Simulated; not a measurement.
# CsHgF6, PBE: a self-consistent calculation at fixed positions

Program: an electronic-structure code (development build), plane waves with its own PAW datasets. The cell is a known structure type with other elements put in, then strained and with its atoms displaced. It was generated, and needn't be a real material.

## Input

Lengths are in Å, energies in eV and positions fractional. Keys for the starting density, mixing and convergence are left out.

```yaml
crystal:
  lattice:
    - [3.967467, 2.222102, 2.667165]
    - [-3.959401, 2.216229, 2.660456]
    - [-0.001054, -4.403371, 2.634842]
  atoms:
    - { symbol: Cs, position: [0.512513, 0.50946, 0.506788] }
    - { symbol: Hg, position: [0.999022, 0.013418, 0.006715] }
    - { symbol: F, position: [0.188235, 0.285453, 0.898394] }
    - { symbol: F, position: [0.931868, 0.184533, 0.288101] }
    - { symbol: F, position: [0.291689, 0.93184, 0.187669] }
    - { symbol: F, position: [0.816189, 0.702494, 0.102724] }
    - { symbol: F, position: [0.088706, 0.82703, 0.693161] }
    - { symbol: F, position: [0.713312, 0.094009, 0.805542] }
kpoints:
  mp_grid: { grid: [4, 4, 4], shift: [0.5, 0.5, 0.0] }
magnetization:
  spin_polarized: false
scf:
  occupations: { method: fermi_dirac }
  lower_state_search: "off"
hamiltonian:
  pseudopotentials: { kind: paw }
  xc: pbe
basis:
  ecutwfc: 420
```

## Result

- Free energy: -24325.6143 eV per cell, -3040.7018 eV per atom (its zero depends on the PAW datasets)
- Energy extrapolated to zero smearing: -24325.5113 eV per cell
- Valence electrons: 71
- k-points at the start of the run: 32
- Spin: not polarised

Electrons near each atom are the smooth valence density's integral over a sphere (radii in Å: Cs 1.40, Hg 1.40, F 0.96). The spheres may overlap, only waves up to 11 Å⁻¹ are summed, and the values aren't ionic charges.

| Atom | Electrons |
|---|---|
| Cs 1 | 6.69 |
| Hg 2 | 20.56 |
| F 3 | 6.78 |
| F 4 | 6.86 |
| F 5 | 6.74 |
| F 6 | 6.70 |
| F 7 | 6.67 |
| F 8 | 6.73 |

Long-wave Fourier components of the smooth valence density, as its integral over the cell times exp(-iG·r), in electrons:

| h k l | d, Å | Re | Im |
|---|---|---|---|
| 1 0 0 | 5.189 | 23.7 | -0.20 |
| 0 1 0 | 5.177 | 23.9 | -2.20 |
| 0 0 1 | 5.070 | 21.6 | -0.55 |
| 1 -1 0 | 3.963 | 19.8 | 0.13 |
| 1 0 -1 | 3.860 | 17.3 | 1.24 |
| 0 1 -1 | 3.855 | 16.4 | -1.76 |
| 1 0 1 | 3.431 | 17.9 | -1.16 |
| 0 1 1 | 3.428 | 18.8 | -2.69 |
| 1 1 0 | 3.425 | 17.9 | -3.05 |
| 1 -1 -1 | 3.123 | 14.6 | 2.19 |
| 1 -1 1 | 3.122 | 12.6 | 0.06 |
| 1 1 -1 | 3.067 | 13.9 | -2.28 |
| 1 1 1 | 2.654 | -14.7 | -0.09 |
| 2 0 0 | 2.595 | 2.49 | -0.42 |

This state isn't known to be the ground state.
